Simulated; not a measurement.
# F6KAgCs2, r2SCAN: a self-consistent calculation at fixed positions

Program: an electronic-structure code (development build), plane waves with its own PAW datasets. The cell is strained, with displaced atoms. It was generated, and needn't be a real material.

## Input

Lengths are in Å, energies in eV and positions fractional. Keys for the starting density, mixing and convergence are left out.

```yaml
crystal:
  lattice:
    - [-0.049587, 4.642492, 4.623972]
    - [4.596051, 0.015138, 4.559247]
    - [4.642817, 4.624532, -0.031627]
  atoms:
    - { symbol: F, position: [0.810428, 0.229595, 0.220958] }
    - { symbol: F, position: [0.235084, 0.759979, 0.214014] }
    - { symbol: F, position: [0.220731, 0.800275, 0.772758] }
    - { symbol: F, position: [0.80501, 0.256586, 0.737673] }
    - { symbol: F, position: [0.252987, 0.246336, 0.760368] }
    - { symbol: F, position: [0.749441, 0.796974, 0.244861] }
    - { symbol: K, position: [0.488821, 0.559514, 0.480282] }
    - { symbol: Ag, position: [0.030088, 0.970109, 0.031281] }
    - { symbol: Cs, position: [0.246725, 0.266276, 0.2433] }
    - { symbol: Cs, position: [0.738148, 0.72551, 0.731826] }
kpoints:
  mp_grid: { grid: [4, 4, 4], shift: [0.0, 0.0, 0.5] }
magnetization:
  spin_polarized: false
scf:
  occupations: { method: cold, width: 0.0197 }
  lower_state_search: "off"
hamiltonian:
  pseudopotentials: { kind: paw }
  xc: r2scan
basis:
  ecutwfc: 500
```

## Result

- Free energy: -25381.0151 eV per cell, -2538.1015 eV per atom (its zero depends on the PAW datasets)
- Energy extrapolated to zero smearing: -25381.0146 eV per cell
- Valence electrons: 88
- k-points at the start of the run: 32
- Spin: not polarised

Electrons near each atom are the smooth valence density's integral over a sphere (radii in Å: F 0.96, K 1.40, Ag 1.40, Cs 1.40). The spheres may overlap, only waves up to 11 Å⁻¹ are summed, and the values aren't ionic charges.

| Atom | Electrons |
|---|---|
| F 1 | 6.66 |
| F 2 | 6.79 |
| F 3 | 6.69 |
| F 4 | 6.63 |
| F 5 | 6.67 |
| F 6 | 6.72 |
| K 7 | 7.94 |
| Ag 8 | 18.36 |
| Cs 9 | 6.68 |
| Cs 10 | 6.69 |

Long-wave Fourier components of the smooth valence density, as the integral over the cell of the density times exp(-iG·r), in electrons:

| h k l | d, Å | Re | Im |
|---|---|---|---|
| 1 0 0 | 5.392 | 14.8 | -4.18 |
| 0 0 1 | 5.364 | 12.0 | -3.74 |
| 1 1 1 | 5.316 | 17.4 | -2.04 |
| 0 1 0 | 5.292 | 12.8 | 4.83 |
| 0 1 1 | 4.644 | 25.0 | -2.71 |
| 1 0 1 | 4.626 | 23.6 | -7.49 |
| 1 1 0 | 4.607 | 23.4 | -5.65 |
| 1 0 -1 | 3.305 | 14.8 | -2.43 |
| 1 -1 0 | 3.278 | 14.3 | 0.02 |
| 1 1 2 | 3.276 | 14.0 | -5.51 |
| 2 1 1 | 3.276 | 13.9 | -3.76 |
| 0 1 -1 | 3.252 | 12.7 | 4.33 |
| 1 2 1 | 3.237 | 13.9 | 3.42 |
| 1 -1 -1 | 2.816 | 0.19 | -4.00 |

This state isn't known to be the ground state.
